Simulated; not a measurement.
# Eu2S2, r2SCAN: a self-consistent calculation at fixed positions

Program: an electronic-structure code (development build), plane waves with its own PAW datasets. The cell is a known structure type with other elements put in, at an estimated volume. It was generated, and needn't be a real material.

## Input

Lengths are in Å, energies in eV and positions fractional. Keys for the starting density, mixing and convergence are left out.

```yaml
crystal:
  lattice:
    - [2.98913011, 2.98913011, 0.0]
    - [-2.98913011, 2.98913011, 0.0]
    - [0.0, 0.0, 5.97826023]
  atoms:
    - { symbol: Eu, position: [0.0, 0.0, 0.0], spin: 7.0 }
    - { symbol: Eu, position: [0.5, 0.5, 0.5], spin: 7.0 }
    - { symbol: S, position: [0.0, 0.0, 0.5] }
    - { symbol: S, position: [0.5, 0.5, 0.0] }
kpoints:
  mp_grid: { grid: [4, 4, 3], shift: [0.0, 0.0, 0.0] }
magnetization:
  spin_polarized: true
scf:
  occupations: { method: gaussian, width: 0.0443 }
hamiltonian:
  pseudopotentials: { kind: paw }
  xc: r2scan
basis:
  ecutwfc: 500
```

## Result

- Free energy: -19381.8493 eV per cell, -4845.4623 eV per atom (its zero depends on the PAW datasets)
- Energy extrapolated to zero smearing: -19381.8484 eV per cell
- Valence electrons: 46
- k-points at the start of the run: 12
- Spin: collinear
- Total spin moment of the cell: about 14.0 μB

Electrons near each atom are the smooth valence density's integral over a sphere (radii in Å: Eu 1.40, S 1.32). The spheres may overlap, only waves up to 11 Å⁻¹ are summed, and the values aren't ionic charges. The spin moments are the program's own, from other spheres that don't overlap.

| Atom | Electrons | Spin moment, μB |
|---|---|---|
| Eu 1 | 14.79 | 6.82 |
| Eu 2 | 14.79 | 6.82 |
| S 3 | 5.39 | -0.07 |
| S 4 | 5.39 | -0.07 |

Long-wave Fourier components of the smooth valence density, as its integral over the cell times exp(-iG·r), in electrons:

| h k l | d, Å | Re | Im |
|---|---|---|---|
| 0 1 1 | 3.452 | 15.1 | 0.00 |
| 0 1 -1 | 3.452 | 15.1 | 0.00 |
| 1 0 1 | 3.452 | 15.1 | 0.00 |
| 1 0 -1 | 3.452 | 15.1 | 0.00 |
| 0 0 2 | 2.989 | 24.9 | 0.00 |
| 1 1 0 | 2.989 | 24.9 | 0.00 |
| 1 -1 0 | 2.989 | 24.9 | 0.00 |
| 1 1 2 | 2.114 | 15.1 | 0.00 |
| 1 1 -2 | 2.114 | 15.1 | 0.00 |
| 1 -1 2 | 2.114 | 15.1 | 0.00 |
| 1 -1 -2 | 2.114 | 15.1 | 0.00 |
| 0 2 0 | 2.114 | 15.1 | 0.00 |
| 2 0 0 | 2.114 | 15.1 | 0.00 |
| 0 1 3 | 1.802 | 9.40 | 0.00 |

This state isn't known to be the ground state.
